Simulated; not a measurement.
# CNi2B2Tb, PBE: a self-consistent calculation at fixed positions

Program: an electronic-structure code (development build), plane waves with its own PAW datasets. The cell is a crystal's, with a point defect. It was generated, and needn't be a real material.

## Input

Lengths are in Å, energies in eV and positions fractional. Keys for the starting density, mixing and convergence are left out.

```yaml
crystal:
  lattice:
    - [0.042792, 3.594175, -0.031148]
    - [3.610598, 0.042792, -0.023014]
    - [1.860586, 1.864353, -5.123974]
  atoms:
    - { symbol: C, position: [0.995557, 0.965229, 0.049738] }
    - { symbol: Ni, position: [0.123824, 0.123494, 0.736908] }
    - { symbol: B, position: [0.857539, 0.83549, 0.318663] }
    - { symbol: Tb, position: [0.51153, 0.476516, 0.996175] }
    - { symbol: B, position: [0.700833, 0.241068, 0.515252] }
    - { symbol: Ni, position: [0.283945, 0.736161, 0.505125] }
kpoints:
  mp_grid: { grid: [5, 5, 4], shift: [0.0, 0.5, 0.0] }
magnetization:
  spin_polarized: false
scf:
  occupations: { method: fermi_dirac }
  lower_state_search: "off"
hamiltonian:
  pseudopotentials: { kind: paw }
  xc: pbe
basis:
  ecutwfc: 420
```

## Result

- Free energy: -22180.0632 eV per cell, -3696.6772 eV per atom (its zero depends on the PAW datasets)
- Energy extrapolated to zero smearing: -22179.6663 eV per cell
- Valence electrons: 65
- k-points at the start of the run: 51
- Spin: not polarised

Electrons near each atom are the smooth valence density's integral over a sphere (radii in Å: C 1.06, Ni 1.38, B 1.15, Tb 1.40). The spheres may overlap, only waves up to 11 Å⁻¹ are summed, and the values aren't ionic charges.

| Atom | Electrons |
|---|---|
| C 1 | 4.54 |
| Ni 2 | 19.09 |
| B 3 | 3.61 |
| Tb 4 | 17.01 |
| B 5 | 2.67 |
| Ni 6 | 18.26 |

Long-wave Fourier components of the smooth valence density, as its integral over the cell times exp(-iG·r), in electrons:

| h k l | d, Å | Re | Im |
|---|---|---|---|
| 0 0 1 | 5.096 | -1.93 | 14.2 |
| 0 1 1 | 3.416 | 1.15 | -5.54 |
| 1 0 1 | 3.407 | 3.69 | 21.8 |
| 0 1 0 | 3.389 | 0.02 | 2.81 |
| 1 0 0 | 3.370 | -2.26 | -20.3 |
| 1 1 1 | 2.577 | 12.3 | 3.76 |
| 0 0 2 | 2.548 | 12.1 | -2.89 |
| 1 -1 0 | 2.517 | 12.3 | 0.71 |
| 1 0 2 | 2.490 | -22.8 | -4.72 |
| 0 1 2 | 2.490 | -19.4 | 15.5 |
| 0 1 -1 | 2.458 | -16.9 | -19.3 |
| 1 0 -1 | 2.447 | -15.4 | 5.07 |
| 1 1 2 | 2.320 | 20.5 | 9.08 |
| 1 1 0 | 2.280 | 22.7 | -10.8 |

This state isn't known to be the ground state.
